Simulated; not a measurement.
# Cu2La2Se2O2, PBE: a self-consistent calculation at fixed positions

Program: an electronic-structure code (development build), plane waves with its own PAW datasets. The cell matches entry 1532344 of the Crystallography Open Database, at 1.006 times its volume per atom.

## Input

Lengths are in Å, energies in eV and positions fractional. Keys for the starting density, mixing and convergence are left out.

```yaml
crystal:
  lattice:
    - [4.075923, 0.0, 0.0]
    - [0.0, 4.075923, 0.0]
    - [0.0, 0.0, 8.816541]
  atoms:
    - { symbol: Cu, position: [0.25, 0.75, 0.5] }
    - { symbol: Cu, position: [0.75, 0.25, 0.5] }
    - { symbol: La, position: [0.25, 0.25, 0.1398] }
    - { symbol: La, position: [0.75, 0.75, 0.8602] }
    - { symbol: Se, position: [0.25, 0.25, 0.6698] }
    - { symbol: Se, position: [0.75, 0.75, 0.3302] }
    - { symbol: O, position: [0.25, 0.75, 0.0] }
    - { symbol: O, position: [0.75, 0.25, 0.0] }
kpoints:
  mp_grid: { grid: [5, 5, 2], shift: [0.5, 0.5, 0.5] }
magnetization:
  spin_polarized: false
scf:
  occupations: { method: fermi_dirac }
  lower_state_search: "off"
hamiltonian:
  pseudopotentials: { kind: paw }
  xc: pbe
basis:
  ecutwfc: 420
```

## Result

- Free energy: -37834.6751 eV per cell, -4729.3344 eV per atom (its zero depends on the PAW datasets)
- Energy extrapolated to zero smearing: -37834.6751 eV per cell
- Valence electrons: 104
- k-points at the start of the run: 6
- Spin: not polarised

Electrons near each atom are the smooth valence density's integral over a sphere (radii in Å: Cu 1.40, La 1.40, Se 1.40, O 0.95). The spheres may overlap, only waves up to 11 Å⁻¹ are summed, and the values aren't ionic charges.

| Atom | Electrons |
|---|---|
| Cu 1 | 18.49 |
| Cu 2 | 18.49 |
| La 3 | 8.29 |
| La 4 | 8.29 |
| Se 5 | 15.17 |
| Se 6 | 15.17 |
| O 7 | 5.72 |
| O 8 | 5.72 |

Long-wave Fourier components of the smooth valence density, as its integral over the cell times exp(-iG·r), in electrons:

| h k l | d, Å | Re | Im |
|---|---|---|---|
| 0 0 1 | 8.816 | -27.4 | 0.00 |
| 0 0 2 | 4.408 | 27.5 | 0.00 |
| 0 1 1 | 3.700 | 13.1 | 0.00 |
| 0 1 -1 | 3.700 | -13.1 | 0.00 |
| 1 0 1 | 3.700 | 13.1 | 0.00 |
| 1 0 -1 | 3.700 | -13.1 | 0.00 |
| 0 1 2 | 2.993 | -26.3 | 0.00 |
| 0 1 -2 | 2.993 | 26.3 | 0.00 |
| 1 0 2 | 2.993 | -26.3 | 0.00 |
| 1 0 -2 | 2.993 | 26.3 | 0.00 |
| 0 0 3 | 2.939 | -5.26 | 0.00 |
| 1 1 0 | 2.882 | 8.77 | 0.00 |
| 1 -1 0 | 2.882 | -8.77 | 0.00 |
| 1 1 1 | 2.740 | -13.9 | 0.00 |

This state isn't known to be the ground state.
